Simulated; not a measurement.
# PrC2, PBE: a self-consistent calculation at fixed positions

Program: an electronic-structure code (development build), plane waves with its own PAW datasets. The cell is a known structure type with other elements put in, then strained and with its atoms displaced. It was generated, and needn't be a real material.

## Input

Lengths are in Å, energies in eV and positions fractional. Keys for the starting density, mixing and convergence are left out.

```yaml
crystal:
  lattice:
    - [0.008167, 2.798529, 2.790208]
    - [2.773262, 0.02045, 2.777926]
    - [2.789729, 2.802714, 0.003982]
  atoms:
    - { symbol: Pr, position: [0.022307, 0.03003, 0.946278] }
    - { symbol: C, position: [0.245599, 0.18277, 0.295061] }
    - { symbol: C, position: [0.749294, 0.765625, 0.763531] }
kpoints:
  mp_grid: { grid: [6, 6, 6], shift: [0.0, 0.5, 0.5] }
magnetization:
  spin_polarized: false
scf:
  occupations: { method: cold, width: 0.0359 }
  lower_state_search: "off"
hamiltonian:
  pseudopotentials: { kind: paw }
  xc: pbe
basis:
  ecutwfc: 420
```

## Result

- Free energy: -7432.1176 eV per cell, -2477.3725 eV per atom (its zero depends on the PAW datasets)
- Energy extrapolated to zero smearing: -7432.1176 eV per cell
- Valence electrons: 21
- k-points at the start of the run: 108
- Spin: not polarised

Electrons near each atom are the smooth valence density's integral over a sphere (radii in Å: Pr 1.40, C 1.06). The spheres may overlap, only waves up to 11 Å⁻¹ are summed, and the values aren't ionic charges.

| Atom | Electrons |
|---|---|
| Pr 1 | 10.89 |
| C 2 | 3.55 |
| C 3 | 3.50 |

Long-wave Fourier components of the smooth valence density, as its integral over the cell times exp(-iG·r), in electrons:

| h k l | d, Å | Re | Im |
|---|---|---|---|
| 1 1 1 | 3.226 | 5.29 | 0.08 |
| 0 0 1 | 3.220 | 5.28 | 2.18 |
| 1 0 0 | 3.214 | 6.13 | -0.88 |
| 0 1 0 | 3.195 | 7.24 | -0.96 |
| 1 0 1 | 2.790 | 0.72 | 1.72 |
| 1 1 0 | 2.782 | 0.65 | -2.38 |
| 0 1 1 | 2.777 | 0.70 | 0.87 |
| 1 1 2 | 1.977 | 4.21 | 0.29 |
| 2 1 1 | 1.976 | 4.35 | -0.26 |
| 1 0 -1 | 1.968 | 4.07 | -0.55 |
| 0 1 -1 | 1.964 | 3.77 | -0.40 |
| 1 2 1 | 1.963 | 4.08 | -0.05 |
| 1 -1 0 | 1.960 | 4.22 | -0.22 |
| 2 1 2 | 1.688 | 1.16 | 0.23 |

This state isn't known to be the ground state.
